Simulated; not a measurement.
# RuRb2Br6, r2SCAN +U: a self-consistent calculation at fixed positions

Program: an electronic-structure code (development build), plane waves with its own PAW datasets. The cell is a known structure type with other elements put in, at an estimated volume. It was generated, and needn't be a real material.

## Input

Lengths are in Å, energies in eV and positions fractional. Keys for the starting density, mixing and convergence are left out.

```yaml
crystal:
  lattice:
    - [0.0, 5.40166081, 5.40166081]
    - [5.40166081, 0.0, 5.40166081]
    - [5.40166081, 5.40166081, 0.0]
  symmetry: { detect: false, time_reversal: true }
  atoms:
    - { symbol: Ru, position: [0.0, 0.0, 0.0], spin: 4.0 }
    - { symbol: Rb, position: [0.25, 0.25, 0.25] }
    - { symbol: Rb, position: [0.75, 0.75, 0.75] }
    - { symbol: Br, position: [0.769207868, 0.230792132, 0.230792132] }
    - { symbol: Br, position: [0.230792132, 0.769207868, 0.769207868] }
    - { symbol: Br, position: [0.230792132, 0.769207868, 0.230792132] }
    - { symbol: Br, position: [0.769207868, 0.230792132, 0.769207868] }
    - { symbol: Br, position: [0.230792132, 0.230792132, 0.769207868] }
    - { symbol: Br, position: [0.769207868, 0.769207868, 0.230792132] }
kpoints:
  mp_grid: { grid: [3, 3, 3], shift: [0.0, 0.0, 0.0] }
magnetization:
  spin_polarized: true
scf:
  occupations: { method: gaussian, width: 0.0117 }
  lower_state_search: "off"
hamiltonian:
  pseudopotentials: { kind: paw }
  xc: r2scan
  hubbard:
    projectors: all-electron-ortho-atomic
    sites: [{ l: d, u_eff: 1.18, site: 0 }]
basis:
  ecutwfc: 500
```

## Result

- Free energy: -29213.5106 eV per cell, -3245.9456 eV per atom (its zero depends on the PAW datasets)
- Energy extrapolated to zero smearing: -29213.5106 eV per cell
- Valence electrons: 76
- k-points at the start of the run: 14
- Spin: collinear
- Total spin moment of the cell: about 2.0 μB

Electrons near each atom are the smooth valence density's integral over a sphere (radii in Å: Ru 1.40, Rb 1.40, Br 1.40). The spheres may overlap, only waves up to 11 Å⁻¹ are summed, and the values aren't ionic charges. The spin moments are the program's own, from other spheres that don't overlap.

| Atom | Electrons | Spin moment, μB |
|---|---|---|
| Ru 1 | 14.93 | 1.52 |
| Rb 2 | 7.43 | 0.00 |
| Rb 3 | 7.43 | 0.00 |
| Br 4 | 6.10 | 0.03 |
| Br 5 | 6.10 | 0.03 |
| Br 6 | 6.11 | 0.02 |
| Br 7 | 6.11 | 0.02 |
| Br 8 | 6.10 | 0.03 |
| Br 9 | 6.10 | 0.03 |

Eigenvalues of the Hubbard occupation matrices (spin up; spin down):

- Ru 1 4d: 0.59 0.59 0.99 0.99 0.99; 0.23 0.24 0.51 0.53 0.99

Long-wave Fourier components of the smooth valence density, as its integral over the cell times exp(-iG·r), in electrons:

| h k l | d, Å | Re | Im |
|---|---|---|---|
| 0 0 1 | 6.237 | 18.0 | 0.00 |
| 0 1 0 | 6.237 | 18.0 | 0.00 |
| 1 0 0 | 6.237 | 18.0 | 0.00 |
| 1 1 1 | 6.237 | 18.0 | 0.00 |
| 0 1 1 | 5.402 | 10.9 | 0.00 |
| 1 0 1 | 5.402 | 10.8 | 0.00 |
| 1 1 0 | 5.402 | 10.9 | 0.00 |
| 0 1 -1 | 3.820 | 14.2 | 0.00 |
| 1 0 -1 | 3.820 | 14.1 | 0.00 |
| 1 1 2 | 3.820 | 14.2 | 0.00 |
| 1 2 1 | 3.820 | 14.3 | 0.00 |
| 1 -1 0 | 3.820 | 14.2 | 0.00 |
| 2 1 1 | 3.820 | 14.2 | 0.00 |
| 0 1 2 | 3.257 | 9.35 | 0.00 |

This state isn't known to be the ground state.
